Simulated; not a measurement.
# Sn2P2O6H2, a composed functional: a self-consistent calculation at fixed positions

Program: an electronic-structure code (development build), plane waves with its own PAW datasets. The cell is strained, with displaced atoms. It was generated, and needn't be a real material.

## Input

Lengths are in Å, energies in eV and positions fractional. Keys for the starting density, mixing and convergence are left out.

```yaml
crystal:
  lattice:
    - [4.812835, -0.114388, 4.009154]
    - [3.612339, -5.870223, 0.215715]
    - [2.465732, 0.145271, -3.992042]
  atoms:
    - { symbol: Sn, position: [0.762592, 0.274518, 0.83889] }
    - { symbol: Sn, position: [0.024232, 0.72343, 0.59842] }
    - { symbol: P, position: [0.365713, 0.279922, 0.254911] }
    - { symbol: P, position: [0.642322, 0.719498, 0.034366] }
    - { symbol: O, position: [0.598103, 0.158065, 0.17079] }
    - { symbol: O, position: [0.765382, 0.840701, 0.844872] }
    - { symbol: O, position: [0.145331, 0.423205, 0.978402] }
    - { symbol: O, position: [0.575353, 0.565663, 0.916352] }
    - { symbol: O, position: [0.411703, 0.370433, 0.499775] }
    - { symbol: O, position: [0.802383, 0.598504, 0.380523] }
    - { symbol: H, position: [0.263904, 0.152839, 0.385508] }
    - { symbol: H, position: [0.405989, 0.849399, 0.017023] }
kpoints:
  mp_grid: { grid: [4, 3, 4], shift: [0.5, 0.5, 0.0] }
magnetization:
  spin_polarized: false
scf:
  occupations: { method: fermi_dirac }
  lower_state_search: "off"
hamiltonian:
  pseudopotentials: { kind: paw }
  xc: { exchange: { rpw86: 0.46, slater: 0.54 }, correlation: lda }
basis:
  ecutwfc: 420
```

## Result

- Free energy: -16932.3812 eV per cell, -1411.0318 eV per atom (its zero depends on the PAW datasets)
- Energy extrapolated to zero smearing: -16932.3812 eV per cell
- Valence electrons: 76
- k-points at the start of the run: 24
- Spin: not polarised

Electrons near each atom are the smooth valence density's integral over a sphere (radii in Å: Sn 1.40, P 1.39, O 0.95, H 0.66). The spheres may overlap, only waves up to 11 Å⁻¹ are summed, and the values aren't ionic charges.

| Atom | Electrons |
|---|---|
| Sn 1 | 12.26 |
| Sn 2 | 12.21 |
| P 3 | 9.43 |
| P 4 | 8.51 |
| O 5 | 5.96 |
| O 6 | 5.86 |
| O 7 | 5.93 |
| O 8 | 6.02 |
| O 9 | 5.96 |
| O 10 | 5.82 |
| H 11 | 0.81 |
| H 12 | 0.84 |

Long-wave Fourier components of the smooth valence density, as its integral over the cell times exp(-iG·r), in electrons:

| h k l | d, Å | Re | Im |
|---|---|---|---|
| 0 1 0 | 5.875 | -16.4 | -1.26 |
| 1 1 0 | 5.549 | -3.29 | 16.8 |
| 1 0 0 | 5.420 | -1.49 | 17.4 |
| 0 0 1 | 4.404 | 5.96 | 10.2 |
| 0 1 1 | 4.231 | -4.72 | -10.6 |
| 1 0 -1 | 3.991 | -0.57 | 0.45 |
| 1 1 1 | 3.489 | 1.05 | -0.77 |
| 1 1 -1 | 3.412 | 2.93 | -20.0 |
| 1 2 0 | 3.355 | 1.98 | -7.86 |
| 1 -1 0 | 3.269 | 1.41 | -9.93 |
| 1 -1 -1 | 3.200 | -1.13 | 19.4 |
| 2 1 0 | 3.100 | 1.61 | 10.6 |
| 0 1 -1 | 3.083 | 5.81 | -5.22 |
| 1 0 1 | 3.037 | -13.9 | 15.8 |

This state isn't known to be the ground state.
